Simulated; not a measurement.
# Fe4As4S4, a composed functional: a self-consistent calculation at fixed positions

Program: an electronic-structure code (development build), plane waves with its own PAW datasets. The cell is strained, with displaced atoms. It was generated, and needn't be a real material.

## Input

Lengths are in Å, energies in eV and positions fractional. Keys for the starting density, mixing and convergence are left out.

```yaml
crystal:
  lattice:
    - [5.781605, 0.001278, -0.000801]
    - [0.001261, 5.705818, -0.000826]
    - [-2.142745, -0.001252, 5.378042]
  atoms:
    - { symbol: Fe, position: [0.292796, 0.017747, 0.322755] }
    - { symbol: Fe, position: [0.684395, 0.480588, 0.136712] }
    - { symbol: Fe, position: [0.686894, 0.967408, 0.73281] }
    - { symbol: Fe, position: [0.26281, 0.508994, 0.785326] }
    - { symbol: As, position: [0.137461, 0.13656, 0.843945] }
    - { symbol: As, position: [0.828088, 0.646332, 0.655324] }
    - { symbol: As, position: [0.885298, 0.846238, 0.173436] }
    - { symbol: As, position: [0.149519, 0.370759, 0.396016] }
    - { symbol: S, position: [0.684816, 0.141214, 0.26995] }
    - { symbol: S, position: [0.355795, 0.632692, 0.187303] }
    - { symbol: S, position: [0.335242, 0.840258, 0.713226] }
    - { symbol: S, position: [0.564698, 0.401878, 0.806712] }
kpoints:
  mp_grid: { grid: [4, 3, 4], shift: [0.5, 0.0, 0.0] }
magnetization:
  spin_polarized: false
scf:
  occupations: { method: fermi_dirac, width: 0.0445 }
  lower_state_search: "off"
hamiltonian:
  pseudopotentials: { kind: paw }
  xc:
    exchange: { pbe: { weight: 1.0, kappa: 0.652, mu: 0.191 } }
    correlation: pbe
basis:
  ecutwfc: 420
```

## Result

- Free energy: -40814.0785 eV per cell, -3401.1732 eV per atom (its zero depends on the PAW datasets)
- Energy extrapolated to zero smearing: -40814.0652 eV per cell
- Valence electrons: 148
- k-points at the start of the run: 24
- Spin: not polarised

Electrons near each atom are the smooth valence density's integral over a sphere (radii in Å: Fe 1.40, As 1.40, S 1.32). The spheres may overlap, only waves up to 11 Å⁻¹ are summed, and the values aren't ionic charges.

| Atom | Electrons |
|---|---|
| Fe 1 | 15.97 |
| Fe 2 | 17.03 |
| Fe 3 | 16.21 |
| Fe 4 | 17.50 |
| As 5 | 14.12 |
| As 6 | 14.23 |
| As 7 | 14.29 |
| As 8 | 14.27 |
| S 9 | 5.53 |
| S 10 | 5.46 |
| S 11 | 5.82 |
| S 12 | 6.76 |

Long-wave Fourier components of the smooth valence density, as its integral over the cell times exp(-iG·r), in electrons:

| h k l | d, Å | Re | Im |
|---|---|---|---|
| 0 1 0 | 5.706 | -2.71 | 3.24 |
| 0 0 1 | 5.378 | 2.06 | 6.60 |
| 1 0 0 | 5.371 | 4.52 | -3.57 |
| 1 0 -1 | 4.789 | -4.70 | 11.6 |
| 0 1 -1 | 3.914 | 0.69 | 3.74 |
| 0 1 1 | 3.913 | -7.80 | -2.83 |
| 1 1 0 | 3.911 | -19.3 | 1.02 |
| 1 -1 0 | 3.910 | 23.5 | -0.19 |
| 1 1 -1 | 3.669 | 37.4 | 8.07 |
| 1 -1 -1 | 3.667 | 37.8 | -6.55 |
| 1 0 1 | 3.246 | -2.47 | 7.35 |
| 1 0 -2 | 2.866 | -44.4 | -4.27 |
| 2 0 -1 | 2.863 | -5.55 | 2.06 |
| 0 2 0 | 2.853 | 34.0 | 3.10 |

This state isn't known to be the ground state.
